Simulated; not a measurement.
# PdRb2Cl6, PBE: a self-consistent calculation at fixed positions

Program: an electronic-structure code (development build), plane waves with its own PAW datasets. The cell is a known structure type with other elements put in, then strained and with its atoms displaced. It was generated, and needn't be a real material.

## Input

Lengths are in Å, energies in eV and positions fractional. Keys for the starting density, mixing and convergence are left out.

```yaml
crystal:
  lattice:
    - [0.004944, 4.719737, 4.720995]
    - [4.720434, 0.000538, 4.725401]
    - [4.719382, 4.723092, 0.00159]
  atoms:
    - { symbol: Pd, position: [0.008444, 0.015229, 0.992394] }
    - { symbol: Rb, position: [0.256209, 0.245865, 0.259946] }
    - { symbol: Rb, position: [0.767485, 0.726778, 0.769626] }
    - { symbol: Cl, position: [0.777997, 0.247511, 0.194076] }
    - { symbol: Cl, position: [0.237373, 0.763867, 0.253986] }
    - { symbol: Cl, position: [0.210382, 0.777437, 0.728593] }
    - { symbol: Cl, position: [0.718919, 0.314602, 0.743846] }
    - { symbol: Cl, position: [0.245302, 0.250292, 0.762945] }
    - { symbol: Cl, position: [0.728114, 0.776059, 0.239408] }
kpoints:
  mp_grid: { grid: [4, 4, 4], shift: [0.5, 0.5, 0.5] }
magnetization:
  spin_polarized: false
scf:
  occupations: { method: fermi_dirac }
  lower_state_search: "off"
hamiltonian:
  pseudopotentials: { kind: paw }
  xc: pbe
basis:
  ecutwfc: 420
```

## Result

- Free energy: -19993.2647 eV per cell, -2221.4739 eV per atom (its zero depends on the PAW datasets)
- Energy extrapolated to zero smearing: -19993.2584 eV per cell
- Valence electrons: 78
- k-points at the start of the run: 32
- Spin: not polarised

Electrons near each atom are the smooth valence density's integral over a sphere (radii in Å: Pd 1.40, Rb 1.40, Cl 1.28). The spheres may overlap, only waves up to 11 Å⁻¹ are summed, and the values aren't ionic charges.

| Atom | Electrons |
|---|---|
| Pd 1 | 17.69 |
| Rb 2 | 7.48 |
| Rb 3 | 7.51 |
| Cl 4 | 6.47 |
| Cl 5 | 6.21 |
| Cl 6 | 6.23 |
| Cl 7 | 6.15 |
| Cl 8 | 6.27 |
| Cl 9 | 6.18 |

Long-wave Fourier components of the smooth valence density, as the integral over the cell of the density times exp(-iG·r), in electrons:

| h k l | d, Å | Re | Im |
|---|---|---|---|
| 1 1 1 | 5.453 | 15.4 | -1.54 |
| 0 1 0 | 5.452 | 14.8 | -1.22 |
| 0 0 1 | 5.451 | 17.5 | 1.04 |
| 1 0 0 | 5.446 | 17.0 | -0.85 |
| 1 1 0 | 4.722 | 12.3 | -3.93 |
| 1 0 1 | 4.721 | 12.4 | 4.20 |
| 0 1 1 | 4.717 | 12.5 | -5.78 |
| 0 1 -1 | 3.340 | 13.5 | -0.01 |
| 1 2 1 | 3.340 | 12.8 | -5.30 |
| 1 1 2 | 3.338 | 14.3 | -5.12 |
| 2 1 1 | 3.338 | 13.1 | -2.47 |
| 1 -1 0 | 3.336 | 14.5 | -3.52 |
| 1 0 -1 | 3.335 | 14.1 | 0.79 |
| 1 2 0 | 2.849 | 8.94 | -1.97 |

This state isn't known to be the ground state.
